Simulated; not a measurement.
# KBe2Zr, RPBE: a self-consistent calculation at fixed positions

Program: an electronic-structure code (development build), plane waves with its own PAW datasets. The cell is a known structure type with other elements put in, at an estimated volume. It was generated, and needn't be a real material.

## Input

Lengths are in Å, energies in eV and positions fractional. Keys for the starting density, mixing and convergence are left out.

```yaml
crystal:
  lattice:
    - [3.366734, 0.0, 0.0]
    - [-1.683367, 2.91568, 0.0]
    - [0.0, -1.943784, 6.079095]
  atoms:
    - { symbol: K, position: [0.0, 0.0, 0.0] }
    - { symbol: Be, position: [0.24, 0.48, 0.72] }
    - { symbol: Be, position: [0.76, 0.52, 0.28] }
    - { symbol: Zr, position: [0.5, 0.0, 0.5] }
kpoints:
  mp_grid: { grid: [6, 6, 3], shift: [0.0, 0.5, 0.5] }
magnetization:
  spin_polarized: false
scf:
  occupations: { method: fermi_dirac, width: 0.037 }
  lower_state_search: "off"
hamiltonian:
  pseudopotentials: { kind: paw }
  xc: rpbe
basis:
  ecutwfc: 420
```

## Result

- Free energy: -5912.6988 eV per cell, -1478.1747 eV per atom (its zero depends on the PAW datasets)
- Energy extrapolated to zero smearing: -5912.6928 eV per cell
- Valence electrons: 25
- k-points at the start of the run: 33
- Spin: not polarised

Electrons near each atom are the smooth valence density's integral over a sphere (radii in Å: K 1.40, Be 1.31, Zr 1.40). The spheres may overlap, only waves up to 11 Å⁻¹ are summed, and the values aren't ionic charges.

| Atom | Electrons |
|---|---|
| K 1 | 8.21 |
| Be 2 | 2.12 |
| Be 3 | 2.12 |
| Zr 4 | 10.47 |

Long-wave Fourier components of the smooth valence density, as its integral over the cell times exp(-iG·r), in electrons:

| h k l | d, Å | Re | Im |
|---|---|---|---|
| 0 0 1 | 6.079 | -3.08 | 0.00 |
| 0 0 2 | 3.039 | 9.92 | 0.00 |
| 0 1 -1 | 2.879 | -0.66 | 0.00 |
| 1 0 0 | 2.879 | -0.66 | 0.00 |
| 1 -1 0 | 2.879 | -0.66 | 0.00 |
| 0 1 0 | 2.777 | 9.25 | 0.00 |
| 1 0 -1 | 2.777 | 9.23 | 0.00 |
| 1 -1 1 | 2.777 | 9.23 | 0.00 |
| 1 0 1 | 2.456 | 9.04 | 0.00 |
| 1 -1 -1 | 2.456 | 9.04 | 0.00 |
| 0 1 -2 | 2.456 | 9.03 | 0.00 |
| 0 1 1 | 2.277 | -0.10 | 0.00 |
| 1 0 -2 | 2.277 | -0.09 | 0.00 |
| 1 -1 2 | 2.277 | -0.09 | 0.00 |

This state isn't known to be the ground state.
